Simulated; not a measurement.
# Ni2Cl3, PBE: a self-consistent calculation at fixed positions

Program: an electronic-structure code (development build), plane waves with its own PAW datasets. The cell is a crystal's, with a point defect. It was generated, and needn't be a real material.

## Input

Lengths are in Å, energies in eV and positions fractional. Keys for the starting density, mixing and convergence are left out.

```yaml
crystal:
  lattice:
    - [0.977863, -5.140473, 3.212524]
    - [1.158437, -1.387274, -3.057829]
    - [5.371795, 1.428673, 2.867718]
  atoms:
    - { symbol: Ni, position: [0.991453, 0.97285, 0.00083] }
    - { symbol: Ni, position: [0.515643, 0.508421, 0.981771] }
    - { symbol: Cl, position: [0.891227, 0.390381, 0.739823] }
    - { symbol: Cl, position: [0.115666, 0.595766, 0.246435] }
    - { symbol: Cl, position: [0.609684, 0.139685, 0.23988] }
kpoints:
  mp_grid: { grid: [3, 5, 3], shift: [0.0, 0.0, 0.0] }
magnetization:
  spin_polarized: false
scf:
  occupations: { method: methfessel_paxton, width: 0.0282 }
  lower_state_search: "off"
hamiltonian:
  pseudopotentials: { kind: paw }
  xc: pbe
basis:
  ecutwfc: 420
```

## Result

- Free energy: -14917.5519 eV per cell, -2983.5104 eV per atom (its zero depends on the PAW datasets)
- Energy extrapolated to zero smearing: -14917.5513 eV per cell
- Valence electrons: 57
- k-points at the start of the run: 23
- Spin: not polarised

Electrons near each atom are the smooth valence density's integral over a sphere (radii in Å: Ni 1.38, Cl 1.28). The spheres may overlap, only waves up to 11 Å⁻¹ are summed, and the values aren't ionic charges.

| Atom | Electrons |
|---|---|
| Ni 1 | 17.05 |
| Ni 2 | 16.97 |
| Cl 3 | 6.13 |
| Cl 4 | 6.11 |
| Cl 5 | 6.14 |

Long-wave Fourier components of the smooth valence density, as its integral over the cell times exp(-iG·r), in electrons:

| h k l | d, Å | Re | Im |
|---|---|---|---|
| 1 0 0 | 6.030 | 4.50 | 6.10 |
| 0 0 1 | 6.029 | 33.0 | -4.21 |
| 1 0 1 | 4.694 | -3.93 | 4.71 |
| 1 0 -1 | 3.933 | 3.05 | 0.24 |
| 0 1 0 | 3.475 | -4.15 | -0.28 |
| 0 1 -1 | 3.301 | -1.45 | 7.11 |
| 1 -1 1 | 3.067 | 26.9 | 2.72 |
| 1 -1 0 | 3.058 | 16.6 | -2.44 |
| 2 0 0 | 3.015 | 28.5 | -4.70 |
| 0 0 2 | 3.014 | 16.4 | 1.78 |
| 1 1 0 | 2.966 | 24.9 | 4.35 |
| 2 0 1 | 2.908 | 16.9 | -0.65 |
| 1 0 2 | 2.907 | -2.04 | -3.18 |
| 0 1 1 | 2.786 | 1.36 | -0.48 |

This state isn't known to be the ground state.
